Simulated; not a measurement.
# P8Pa6, r2SCAN: a self-consistent calculation at fixed positions

Program: an electronic-structure code (development build), plane waves with its own PAW datasets. The cell is strained, with displaced atoms. It was generated, and needn't be a real material.

## Input

Lengths are in Å, energies in eV and positions fractional. Keys for the starting density, mixing and convergence are left out.

```yaml
crystal:
  lattice:
    - [-4.116082, 4.166447, 3.980343]
    - [4.153553, -4.182998, 4.034365]
    - [4.008056, 4.074972, -3.996894]
  atoms:
    - { symbol: P, position: [0.146204, 0.149829, 0.157535] }
    - { symbol: P, position: [0.812656, 0.497523, 0.000466] }
    - { symbol: P, position: [0.503967, 0.996742, 0.347743] }
    - { symbol: P, position: [0.014676, 0.842663, 0.516326] }
    - { symbol: P, position: [0.33485, 0.492185, 0.00824] }
    - { symbol: P, position: [0.66976, 0.646469, 0.672749] }
    - { symbol: P, position: [0.990683, 0.32105, 0.484176] }
    - { symbol: P, position: [0.494642, 0.991593, 0.80143] }
    - { symbol: Pa, position: [0.248557, 0.632632, 0.387645] }
    - { symbol: Pa, position: [0.363, 0.255178, 0.627462] }
    - { symbol: Pa, position: [0.739834, 0.871378, 0.126558] }
    - { symbol: Pa, position: [0.104679, 0.755829, 0.889797] }
    - { symbol: Pa, position: [0.641366, 0.400693, 0.242467] }
    - { symbol: Pa, position: [0.8877, 0.115946, 0.724568] }
kpoints:
  mp_grid: { grid: [3, 3, 3], shift: [0.0, 0.0, 0.5] }
magnetization:
  spin_polarized: false
scf:
  occupations: { method: fermi_dirac }
  lower_state_search: "off"
hamiltonian:
  pseudopotentials: { kind: paw }
  xc: r2scan
basis:
  ecutwfc: 500
```

## Result

- Free energy: -88035.4176 eV per cell, -6288.2441 eV per atom (its zero depends on the PAW datasets)
- Energy extrapolated to zero smearing: -88035.1655 eV per cell
- Valence electrons: 118
- k-points at the start of the run: 14
- Spin: not polarised

Electrons near each atom are the smooth valence density's integral over a sphere (radii in Å: P 1.39, Pa 1.40). The spheres may overlap, only waves up to 11 Å⁻¹ are summed, and the values aren't ionic charges.

| Atom | Electrons |
|---|---|
| P 1 | 4.89 |
| P 2 | 5.05 |
| P 3 | 4.88 |
| P 4 | 5.07 |
| P 5 | 4.96 |
| P 6 | 4.96 |
| P 7 | 4.98 |
| P 8 | 4.86 |
| Pa 9 | 9.83 |
| Pa 10 | 9.86 |
| Pa 11 | 9.83 |
| Pa 12 | 9.80 |
| Pa 13 | 9.85 |
| Pa 14 | 9.85 |

Long-wave Fourier components of the smooth valence density, as the integral over the cell of the density times exp(-iG·r), in electrons:

| h k l | d, Å | Re | Im |
|---|---|---|---|
| 1 -1 0 | 5.875 | 3.72 | -1.04 |
| 0 1 -1 | 5.756 | -3.26 | -0.28 |
| 0 1 0 | 5.744 | -0.02 | 1.80 |
| 1 0 0 | 5.734 | 2.08 | 0.90 |
| 0 0 1 | 5.723 | -1.64 | 0.33 |
| 1 0 -1 | 5.691 | -2.18 | 0.97 |
| 1 -1 1 | 4.120 | 2.63 | -1.02 |
| 1 -1 -1 | 4.080 | 1.06 | -4.83 |
| 1 1 -1 | 4.007 | 1.37 | 0.95 |
| 1 -2 1 | 3.382 | -3.30 | -13.0 |
| 1 -2 0 | 3.368 | 1.99 | 14.8 |
| 2 -1 0 | 3.362 | -2.91 | 9.97 |
| 2 -1 -1 | 3.343 | -4.85 | 7.81 |
| 0 2 -1 | 3.325 | -4.53 | 13.5 |

This state isn't known to be the ground state.
